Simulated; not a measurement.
# Zn6Fe8, a composed functional: a self-consistent calculation at fixed positions

Program: an electronic-structure code (development build), plane waves with its own PAW datasets. The cell is disordered. It was generated, and needn't be a real material.

## Input

Lengths are in Å, energies in eV and positions fractional. Keys for the starting density, mixing and convergence are left out.

```yaml
crystal:
  lattice:
    - [5.041261, -0.208671, -0.047621]
    - [0.407548, 6.558427, -0.506685]
    - [0.144068, -0.108986, 5.426994]
  atoms:
    - { symbol: Zn, position: [0.095013, 0.145911, 0.497383] }
    - { symbol: Zn, position: [0.70331, 0.994619, 0.556568] }
    - { symbol: Zn, position: [0.395058, 0.940767, 0.260925] }
    - { symbol: Zn, position: [0.094867, 0.801493, 0.567598] }
    - { symbol: Fe, position: [0.571623, 0.655652, 0.436273] }
    - { symbol: Fe, position: [0.007579, 0.540859, 0.224557] }
    - { symbol: Fe, position: [0.598556, 0.368131, 0.125559] }
    - { symbol: Fe, position: [0.763295, 0.403942, 0.680197] }
    - { symbol: Zn, position: [0.901458, 0.139845, 0.904761] }
    - { symbol: Zn, position: [0.223182, 0.468275, 0.588772] }
    - { symbol: Fe, position: [0.944215, 0.902788, 0.193292] }
    - { symbol: Fe, position: [0.278701, 0.701375, 0.934531] }
    - { symbol: Fe, position: [0.345427, 0.045236, 0.830639] }
    - { symbol: Fe, position: [0.737561, 0.753377, 0.841535] }
kpoints:
  mp_grid: { grid: [4, 3, 4], shift: [0.0, 0.5, 0.0] }
magnetization:
  spin_polarized: false
scf:
  occupations: { method: gaussian, width: 0.0517 }
  lower_state_search: "off"
hamiltonian:
  pseudopotentials: { kind: paw }
  xc:
    exchange: { pbe: { weight: 1.0, kappa: 1.096, mu: 0.1146 } }
    correlation: pbe
basis:
  ecutwfc: 420
```

## Result

- Free energy: -55151.9379 eV per cell, -3939.4241 eV per atom (its zero depends on the PAW datasets)
- Energy extrapolated to zero smearing: -55151.9186 eV per cell
- Valence electrons: 200
- k-points at the start of the run: 26
- Spin: not polarised

Electrons near each atom are the smooth valence density's integral over a sphere (radii in Å: Zn 1.40, Fe 1.40). The spheres may overlap, only waves up to 11 Å⁻¹ are summed, and the values aren't ionic charges.

| Atom | Electrons |
|---|---|
| Zn 1 | 12.10 |
| Zn 2 | 12.28 |
| Zn 3 | 11.93 |
| Zn 4 | 12.20 |
| Fe 5 | 15.97 |
| Fe 6 | 15.69 |
| Fe 7 | 15.45 |
| Fe 8 | 15.76 |
| Zn 9 | 11.90 |
| Zn 10 | 11.88 |
| Fe 11 | 16.22 |
| Fe 12 | 15.97 |
| Fe 13 | 15.85 |
| Fe 14 | 15.98 |

Long-wave Fourier components of the smooth valence density, as its integral over the cell times exp(-iG·r), in electrons:

| h k l | d, Å | Re | Im |
|---|---|---|---|
| 0 1 0 | 6.559 | 5.08 | 25.4 |
| 0 0 1 | 5.404 | -5.18 | 8.82 |
| 1 0 0 | 5.044 | 8.98 | 8.71 |
| 0 1 -1 | 4.381 | -2.19 | -5.06 |
| 1 1 0 | 4.044 | 12.1 | -10.9 |
| 0 1 1 | 3.988 | 10.6 | 5.99 |
| 1 -1 0 | 3.954 | -2.30 | -8.03 |
| 1 0 1 | 3.725 | -5.85 | -3.58 |
| 1 0 -1 | 3.651 | -1.94 | 5.19 |
| 1 -1 1 | 3.309 | -19.3 | -16.1 |
| 1 1 -1 | 3.306 | 0.42 | 8.79 |
| 0 2 0 | 3.280 | 14.1 | 2.75 |
| 1 1 1 | 3.173 | 20.2 | 3.41 |
| 1 -1 -1 | 3.085 | -3.37 | -12.2 |

This state isn't known to be the ground state.
